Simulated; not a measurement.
# NaFeZr2F11, r2SCAN: a self-consistent calculation at fixed positions

Program: an electronic-structure code (development build), plane waves with its own PAW datasets. The cell is strained, with displaced atoms. It was generated, and needn't be a real material.

## Input

Lengths are in Å, energies in eV and positions fractional. Keys for the starting density, mixing and convergence are left out.

```yaml
crystal:
  lattice:
    - [4.513781, 3.370896, -0.006038]
    - [4.510772, -3.366844, 0.003556]
    - [3.412298, 0.011443, -6.956265]
  atoms:
    - { symbol: Na, position: [0.040183, 0.976366, 0.001399] }
    - { symbol: Fe, position: [0.027959, 0.960977, 0.498139] }
    - { symbol: Zr, position: [0.474118, 0.526215, 0.785421] }
    - { symbol: Zr, position: [0.507261, 0.516988, 0.239126] }
    - { symbol: F, position: [0.51332, 0.483309, 0.504371] }
    - { symbol: F, position: [0.39209, 0.675086, 0.981768] }
    - { symbol: F, position: [0.672645, 0.372334, 0.992447] }
    - { symbol: F, position: [0.250778, 0.24742, 0.376251] }
    - { symbol: F, position: [0.789919, 0.779855, 0.607473] }
    - { symbol: F, position: [0.261345, 0.268949, 0.88033] }
    - { symbol: F, position: [0.752791, 0.781399, 0.08356] }
    - { symbol: F, position: [0.206379, 0.80167, 0.69981] }
    - { symbol: F, position: [0.19436, 0.778807, 0.315314] }
    - { symbol: F, position: [0.755167, 0.203243, 0.299065] }
    - { symbol: F, position: [0.798804, 0.210289, 0.715216] }
kpoints:
  mp_grid: { grid: [4, 4, 3], shift: [0.0, 0.0, 0.5] }
magnetization:
  spin_polarized: false
scf:
  occupations: { method: fermi_dirac, width: 0.0762 }
  lower_state_search: "off"
hamiltonian:
  pseudopotentials: { kind: paw }
  xc: r2scan
basis:
  ecutwfc: 500
```

## Result

- Free energy: -23288.4237 eV per cell, -1552.5616 eV per atom (its zero depends on the PAW datasets)
- Energy extrapolated to zero smearing: -23288.4236 eV per cell
- Valence electrons: 126
- k-points at the start of the run: 26
- Spin: not polarised

Electrons near each atom are the smooth valence density's integral over a sphere (radii in Å: Na 1.40, Fe 1.40, Zr 1.40, F 0.96). The spheres may overlap, only waves up to 11 Å⁻¹ are summed, and the values aren't ionic charges.

| Atom | Electrons |
|---|---|
| Na 1 | 8.55 |
| Fe 2 | 16.28 |
| Zr 3 | 10.62 |
| Zr 4 | 10.39 |
| F 5 | 6.80 |
| F 6 | 6.93 |
| F 7 | 6.83 |
| F 8 | 6.74 |
| F 9 | 6.83 |
| F 10 | 6.78 |
| F 11 | 6.75 |
| F 12 | 6.81 |
| F 13 | 6.82 |
| F 14 | 6.78 |
| F 15 | 6.71 |

Long-wave Fourier components of the smooth valence density, as its integral over the cell times exp(-iG·r), in electrons:

| h k l | d, Å | Re | Im |
|---|---|---|---|
| 0 0 1 | 6.955 | -4.55 | 1.98 |
| 0 1 0 | 5.181 | -1.47 | 6.93 |
| 1 0 0 | 5.179 | -3.28 | -2.76 |
| 1 0 1 | 4.869 | -11.8 | 4.31 |
| 0 1 1 | 4.856 | -12.8 | -1.28 |
| 1 1 1 | 4.457 | -6.07 | -5.80 |
| 1 1 0 | 4.051 | 53.2 | 1.94 |
| 0 1 -1 | 3.690 | -8.81 | -0.18 |
| 1 0 -1 | 3.683 | -13.1 | 1.77 |
| 1 1 2 | 3.512 | 1.15 | 0.84 |
| 0 0 2 | 3.478 | 9.88 | 6.37 |
| 1 -1 0 | 3.369 | 35.4 | -6.53 |
| 1 0 2 | 3.363 | 36.5 | -3.76 |
| 0 1 2 | 3.354 | 34.8 | 2.56 |

This state isn't known to be the ground state.
